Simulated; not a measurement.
# NBa2H, PBE: a self-consistent calculation at fixed positions

Program: an electronic-structure code (development build), plane waves with its own PAW datasets. The cell matches entry 4030485 of the Crystallography Open Database, at 1.032 times its volume per atom.

## Input

Lengths are in Å, energies in eV and positions fractional. Keys for the starting density, mixing and convergence are left out.

```yaml
crystal:
  lattice:
    - [4.069173, 0.0, 0.0]
    - [-2.034587, 3.524009, 0.0]
    - [0.0, -2.349336, 6.904253]
  atoms:
    - { symbol: "N", position: [0.5, 0.0, 0.5] }
    - { symbol: Ba, position: [0.24004, 0.48008, 0.72012] }
    - { symbol: Ba, position: [0.75996, 0.51992, 0.27988] }
    - { symbol: H, position: [0.0, 0.0, 0.0] }
kpoints:
  mp_grid: { grid: [5, 5, 3], shift: [0.0, 0.0, 0.5] }
magnetization:
  spin_polarized: false
scf:
  occupations: { method: fermi_dirac }
  lower_state_search: "off"
hamiltonian:
  pseudopotentials: { kind: paw }
  xc: pbe
basis:
  ecutwfc: 420
```

## Result

- Free energy: -12300.9796 eV per cell, -3075.2449 eV per atom (its zero depends on the PAW datasets)
- Energy extrapolated to zero smearing: -12300.9791 eV per cell
- Valence electrons: 26
- k-points at the start of the run: 24
- Spin: not polarised

Electrons near each atom are the smooth valence density's integral over a sphere (radii in Å: N 1.02, Ba 1.40, H 0.66). The spheres may overlap, only waves up to 11 Å⁻¹ are summed, and the values aren't ionic charges.

| Atom | Electrons |
|---|---|
| N 1 | 4.62 |
| Ba 2 | 7.41 |
| Ba 3 | 7.41 |
| H 4 | 0.60 |

Long-wave Fourier components of the smooth valence density, as its integral over the cell times exp(-iG·r), in electrons:

| h k l | d, Å | Re | Im |
|---|---|---|---|
| 0 0 1 | 6.904 | -6.90 | 0.00 |
| 1 0 0 | 3.474 | -2.56 | 0.00 |
| 1 -1 0 | 3.474 | -2.56 | 0.00 |
| 0 1 -1 | 3.474 | -2.56 | 0.00 |
| 0 0 2 | 3.452 | -3.21 | 0.00 |
| 1 0 -1 | 3.336 | -3.42 | 0.00 |
| 1 -1 1 | 3.336 | -3.42 | 0.00 |
| 0 1 0 | 3.336 | -3.42 | 0.00 |
| 0 1 -2 | 2.913 | 10.7 | 0.00 |
| 1 0 1 | 2.913 | 10.7 | 0.00 |
| 1 -1 -1 | 2.913 | 10.7 | 0.00 |
| 1 0 -2 | 2.684 | -0.77 | 0.00 |
| 1 -1 2 | 2.684 | -0.77 | 0.00 |
| 0 1 1 | 2.684 | -0.77 | 0.00 |

This state isn't known to be the ground state.
